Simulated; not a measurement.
# Th2Sb2, r2SCAN: a self-consistent calculation at fixed positions

Program: an electronic-structure code (development build), plane waves with its own PAW datasets. The cell is strained, with displaced atoms. It was generated, and needn't be a real material.

## Input

Lengths are in Å, energies in eV and positions fractional. Keys for the starting density, mixing and convergence are left out.

```yaml
crystal:
  lattice:
    - [-3.053472, 0.054202, 3.140384]
    - [3.090247, 0.006251, 3.17716]
    - [-0.047951, 6.518245, 0.060453]
  atoms:
    - { symbol: Th, position: [0.004762, 0.009633, 0.992243] }
    - { symbol: Th, position: [0.504917, 0.499176, 0.504356] }
    - { symbol: Sb, position: [0.009366, 0.006027, 0.498897] }
    - { symbol: Sb, position: [0.500091, 0.466433, 0.99251] }
kpoints:
  mp_grid: { grid: [4, 4, 3], shift: [0.5, 0.0, 0.5] }
magnetization:
  spin_polarized: false
scf:
  occupations: { method: methfessel_paxton, width: 0.1774 }
  lower_state_search: "off"
hamiltonian:
  pseudopotentials: { kind: paw }
  xc: r2scan
basis:
  ecutwfc: 500
```

## Result

- Free energy: -39491.4175 eV per cell, -9872.8544 eV per atom (its zero depends on the PAW datasets)
- Energy extrapolated to zero smearing: -39491.4159 eV per cell
- Valence electrons: 54
- k-points at the start of the run: 24
- Spin: not polarised

Electrons near each atom are the smooth valence density's integral over a sphere (radii in Å: Th 1.40, Sb 1.40). The spheres may overlap, only waves up to 11 Å⁻¹ are summed, and the values aren't ionic charges.

| Atom | Electrons |
|---|---|
| Th 1 | 8.51 |
| Th 2 | 8.49 |
| Sb 3 | 13.41 |
| Sb 4 | 13.43 |

Long-wave Fourier components of the smooth valence density, as its integral over the cell times exp(-iG·r), in electrons:

| h k l | d, Å | Re | Im |
|---|---|---|---|
| 0 0 1 | 6.517 | -0.02 | 1.24 |
| 0 1 0 | 4.430 | 0.24 | -3.34 |
| 1 0 0 | 4.378 | -0.02 | -0.67 |
| 1 0 1 | 3.675 | -10.1 | -0.15 |
| 0 1 1 | 3.668 | -9.79 | -2.53 |
| 0 1 -1 | 3.660 | -10.0 | -1.65 |
| 1 0 -1 | 3.594 | -10.2 | 0.74 |
| 0 0 2 | 3.258 | 27.9 | 1.22 |
| 1 1 0 | 3.158 | 26.6 | 0.56 |
| 1 -1 0 | 3.071 | 25.7 | -2.11 |
| 1 1 1 | 2.863 | -0.24 | 3.00 |
| 1 1 -1 | 2.821 | -0.10 | 1.76 |
| 1 -1 1 | 2.795 | -0.11 | -0.77 |
| 1 -1 -1 | 2.762 | -0.27 | -1.93 |

This state isn't known to be the ground state.
